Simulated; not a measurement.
# Rh4Si4WCu2S4, r2SCAN +U: a self-consistent calculation at fixed positions

Program: an electronic-structure code (development build), plane waves with its own PAW datasets. The cell is a stack of two films. It was generated, and needn't be a real material.

## Input

Lengths are in Å, energies in eV and positions fractional. Keys for the starting density, mixing and convergence are left out.

```yaml
crystal:
  lattice:
    - [6.852046, 0.006804, -0.016938]
    - [1.912668, 4.717113, -0.007904]
    - [-0.022472, -0.006118, 9.06082]
  atoms:
    - { symbol: Rh, position: [0.056236, 0.746376, 0.145251], spin: -1.0 }
    - { symbol: Rh, position: [0.430494, 0.816229, 0.209284], spin: -1.0 }
    - { symbol: Rh, position: [0.081579, 0.240607, 0.331514], spin: -1.0 }
    - { symbol: Rh, position: [0.700748, 0.209837, 0.258075], spin: -1.0 }
    - { symbol: Si, position: [0.782058, 0.660188, 0.326853] }
    - { symbol: Si, position: [0.716576, 0.911886, 0.03889] }
    - { symbol: Si, position: [0.322119, 0.373565, 0.138651] }
    - { symbol: Si, position: [0.958493, 0.317528, 0.048296] }
    - { symbol: W, position: [0.207644, 0.355753, 0.836808], spin: 1.0 }
    - { symbol: Cu, position: [0.43997, 0.253915, 0.587762], spin: 1.0 }
    - { symbol: Cu, position: [0.192105, 0.873487, 0.854679], spin: 1.0 }
    - { symbol: S, position: [0.921121, 0.744904, 0.913576] }
    - { symbol: S, position: [0.742095, 0.864201, 0.490843] }
    - { symbol: S, position: [0.133391, 0.177645, 0.653728] }
    - { symbol: S, position: [0.475308, 0.462473, 0.775074] }
kpoints:
  mp_grid: { grid: [3, 4, 2], shift: [0.5, 0.0, 0.5] }
magnetization:
  spin_polarized: true
scf:
  occupations: { method: fermi_dirac }
  lower_state_search: "off"
hamiltonian:
  pseudopotentials: { kind: paw }
  xc: r2scan
  hubbard:
    projectors: all-electron-ortho-atomic
    sites:
      - { species: Cu, l: d, u_eff: 2.96 }
      - { species: W, l: d, u_eff: 3.95 }
basis:
  ecutwfc: 500
```

## Result

- Free energy: -55488.5660 eV per cell, -3699.2377 eV per atom (its zero depends on the PAW datasets)
- Energy extrapolated to zero smearing: -55488.4407 eV per cell
- Valence electrons: 160
- k-points at the start of the run: 12
- Spin: collinear
- Total spin moment of the cell: about -0.1 μB

Electrons near each atom are the smooth valence density's integral over a sphere (radii in Å: Rh 1.40, Si 1.40, W 1.40, Cu 1.40, S 1.32). The spheres may overlap, only waves up to 11 Å⁻¹ are summed, and the values aren't ionic charges. The spin moments are the program's own, from other spheres that don't overlap.

| Atom | Electrons | Spin moment, μB |
|---|---|---|
| Rh 1 | 16.78 | -0.01 |
| Rh 2 | 16.13 | -0.04 |
| Rh 3 | 16.17 | -0.03 |
| Rh 4 | 16.19 | -0.02 |
| Si 5 | 4.39 | 0.00 |
| Si 6 | 4.26 | 0.00 |
| Si 7 | 3.73 | -0.01 |
| Si 8 | 3.26 | 0.00 |
| W 9 | 13.17 | 0.06 |
| Cu 10 | 18.71 | 0.00 |
| Cu 11 | 18.88 | -0.02 |
| S 12 | 6.22 | 0.00 |
| S 13 | 5.69 | 0.00 |
| S 14 | 5.74 | -0.01 |
| S 15 | 5.72 | -0.02 |

Long-wave Fourier components of the smooth valence density, as its integral over the cell times exp(-iG·r), in electrons:

| h k l | d, Å | Re | Im |
|---|---|---|---|
| 0 0 1 | 9.061 | 11.7 | -18.4 |
| 1 0 0 | 6.347 | 6.07 | -32.5 |
| 1 0 -1 | 5.209 | -6.81 | -6.60 |
| 1 0 1 | 5.189 | 46.6 | -18.1 |
| 1 1 0 | 4.734 | 2.30 | 12.0 |
| 0 1 0 | 4.715 | 12.9 | -11.6 |
| 0 0 2 | 4.530 | -35.0 | 2.26 |
| 1 1 -1 | 4.203 | 27.8 | 2.74 |
| 1 1 1 | 4.188 | 4.03 | -6.01 |
| 0 1 -1 | 4.185 | -4.79 | 40.8 |
| 0 1 1 | 4.180 | 7.02 | 29.1 |
| 1 0 -2 | 3.695 | -7.68 | -14.4 |
| 1 0 2 | 3.680 | 8.61 | 32.3 |
| 1 1 -2 | 3.280 | -40.9 | 11.1 |

This state isn't known to be the ground state.
